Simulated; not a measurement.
# Zr2As4Se6Br4, r2SCAN: a self-consistent calculation at fixed positions

Program: an electronic-structure code (development build), plane waves with its own PAW datasets. The cell is a known structure type with other elements put in, then strained and with its atoms displaced. It was generated, and needn't be a real material.

## Input

Lengths are in Å, energies in eV and positions fractional. Keys for the starting density, mixing and convergence are left out.

```yaml
crystal:
  lattice:
    - [0.01102, 3.954519, -0.003924]
    - [10.207739, -1.948522, -0.04062]
    - [-4.434999, 1.975001, -10.321229]
  atoms:
    - { symbol: Zr, position: [0.327737, 0.146869, 0.463305] }
    - { symbol: Zr, position: [0.646167, 0.859914, 0.557527] }
    - { symbol: As, position: [0.054952, 0.308588, 0.210176] }
    - { symbol: As, position: [0.957545, 0.675193, 0.780413] }
    - { symbol: As, position: [0.763782, 0.316937, 0.896986] }
    - { symbol: As, position: [0.308155, 0.689711, 0.081033] }
    - { symbol: Se, position: [0.301553, 0.514503, 0.851336] }
    - { symbol: Se, position: [0.656694, 0.497901, 0.155857] }
    - { symbol: Se, position: [0.071012, 0.159616, 0.967464] }
    - { symbol: Se, position: [0.891164, 0.804991, 0.003765] }
    - { symbol: Se, position: [0.486725, 0.152698, 0.219675] }
    - { symbol: Se, position: [0.591439, 0.865149, 0.784414] }
    - { symbol: Br, position: [0.202643, 0.071225, 0.64914] }
    - { symbol: Br, position: [0.754757, 0.923489, 0.340034] }
    - { symbol: Br, position: [0.958474, 0.367393, 0.560801] }
    - { symbol: Br, position: [0.101698, 0.656334, 0.459276] }
kpoints:
  mp_grid: { grid: [5, 2, 2], shift: [0.0, 0.0, 0.5] }
magnetization:
  spin_polarized: false
scf:
  occupations: { method: fermi_dirac, width: 0.0358 }
  lower_state_search: "off"
hamiltonian:
  pseudopotentials: { kind: paw }
  xc: r2scan
basis:
  ecutwfc: 500
```

## Result

- Free energy: -71895.1876 eV per cell, -4493.4492 eV per atom (its zero depends on the PAW datasets)
- Energy extrapolated to zero smearing: -71895.1613 eV per cell
- Valence electrons: 208
- k-points at the start of the run: 10
- Spin: not polarised

Electrons near each atom are the smooth valence density's integral over a sphere (radii in Å: Zr 1.40, As 1.40, Se 1.40, Br 1.40). The spheres may overlap, only waves up to 11 Å⁻¹ are summed, and the values aren't ionic charges.

| Atom | Electrons |
|---|---|
| Zr 1 | 9.91 |
| Zr 2 | 9.95 |
| As 3 | 13.77 |
| As 4 | 13.88 |
| As 5 | 13.59 |
| As 6 | 13.76 |
| Se 7 | 14.90 |
| Se 8 | 14.77 |
| Se 9 | 14.85 |
| Se 10 | 15.04 |
| Se 11 | 15.02 |
| Se 12 | 15.03 |
| Br 13 | 6.27 |
| Br 14 | 6.13 |
| Br 15 | 6.10 |
| Br 16 | 6.12 |

Long-wave Fourier components of the smooth valence density, as its integral over the cell times exp(-iG·r), in electrons:

| h k l | d, Å | Re | Im |
|---|---|---|---|
| 0 0 1 | 10.338 | 44.0 | 6.02 |
| 0 1 0 | 9.398 | -3.81 | 1.76 |
| 0 1 -1 | 8.901 | 5.97 | 1.62 |
| 0 1 1 | 5.899 | -50.0 | 3.59 |
| 0 1 -2 | 5.535 | 6.07 | 3.70 |
| 0 0 2 | 5.169 | -1.80 | 2.67 |
| 0 2 -1 | 5.095 | -3.20 | -6.98 |
| 0 2 0 | 4.699 | -29.6 | -5.23 |
| 0 2 -2 | 4.451 | -14.4 | -4.20 |
| 0 1 2 | 3.926 | 16.0 | 6.36 |
| 1 0 0 | 3.864 | 6.25 | 4.85 |
| 1 -1 1 | 3.857 | -6.33 | 4.00 |
| 0 2 1 | 3.759 | -28.3 | -1.10 |
| 1 0 1 | 3.755 | 6.42 | 14.3 |

This state isn't known to be the ground state.
